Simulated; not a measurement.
# Te2Cu4, PBE: a self-consistent calculation at fixed positions

Program: an electronic-structure code (development build), plane waves with its own PAW datasets. The cell is a known structure type with other elements put in, then strained and with its atoms displaced. It was generated, and needn't be a real material.

## Input

Lengths are in Å, energies in eV and positions fractional. Keys for the starting density, mixing and convergence are left out.

```yaml
crystal:
  lattice:
    - [-0.027506, 3.99391, 4.012302]
    - [3.960758, 0.002859, 3.981937]
    - [3.958936, 3.961724, 0.004681]
  atoms:
    - { symbol: Te, position: [0.418676, 0.346517, 0.352701] }
    - { symbol: Te, position: [0.641579, 0.599067, 0.617838] }
    - { symbol: Cu, position: [0.994107, 0.012441, 0.990895], spin: 1, spin_axis: [-0.4651, -0.37947, 0.7998] }
    - { symbol: Cu, position: [0.482909, 0.012267, 0.041759], spin: 1, spin_axis: [0.09865, -0.25561, -0.96173] }
    - { symbol: Cu, position: [0.004325, 0.006288, 0.479779], spin: 1, spin_axis: [0.21677, 0.20228, 0.95504] }
    - { symbol: Cu, position: [0.016446, 0.481963, 0.022735], spin: 1, spin_axis: [-0.73683, 0.15235, 0.65869] }
kpoints:
  mp_grid: { grid: [4, 4, 4], shift: [0.0, 0.0, 0.5] }
magnetization:
  noncollinear: true
  spin_orbit: false
scf:
  occupations: { method: fermi_dirac }
hamiltonian:
  pseudopotentials: { kind: paw }
  xc: pbe
basis:
  ecutwfc: 420
```

## Result

- Free energy: -40458.0086 eV per cell, -6743.0014 eV per atom (its zero depends on the PAW datasets)
- Energy extrapolated to zero smearing: -40457.9634 eV per cell
- Valence electrons: 108
- k-points at the start of the run: 64
- Spin: spinor wavefunctions, with every site's spin moment under 0.01 μB

Electrons near each atom are the smooth valence density's integral over a sphere (radii in Å: Te 1.40, Cu 1.40). The spheres may overlap, only waves up to 11 Å⁻¹ are summed, and the values aren't ionic charges.

| Atom | Electrons |
|---|---|
| Te 1 | 13.84 |
| Te 2 | 13.87 |
| Cu 3 | 18.08 |
| Cu 4 | 18.16 |
| Cu 5 | 18.15 |
| Cu 6 | 18.13 |

Long-wave Fourier components of the smooth valence density, as its integral over the cell times exp(-iG·r), in electrons:

| h k l | d, Å | Re | Im |
|---|---|---|---|
| 1 0 0 | 4.632 | 15.0 | 0.18 |
| 1 1 1 | 4.590 | -16.0 | 6.59 |
| 0 1 0 | 4.585 | 16.5 | -8.11 |
| 0 0 1 | 4.582 | 16.4 | -9.45 |
| 1 1 0 | 3.995 | 1.73 | -2.45 |
| 1 0 1 | 3.976 | 0.57 | -1.64 |
| 0 1 1 | 3.974 | -2.09 | -7.01 |
| 2 1 1 | 2.830 | -17.2 | 3.88 |
| 1 0 -1 | 2.826 | 18.0 | -7.51 |
| 1 -1 0 | 2.821 | 17.0 | -3.92 |
| 1 2 1 | 2.808 | -16.4 | -1.36 |
| 0 1 -1 | 2.806 | 17.8 | 0.84 |
| 1 1 2 | 2.800 | -15.4 | 11.3 |
| 2 1 0 | 2.418 | 34.4 | -0.09 |

This state isn't known to be the ground state.
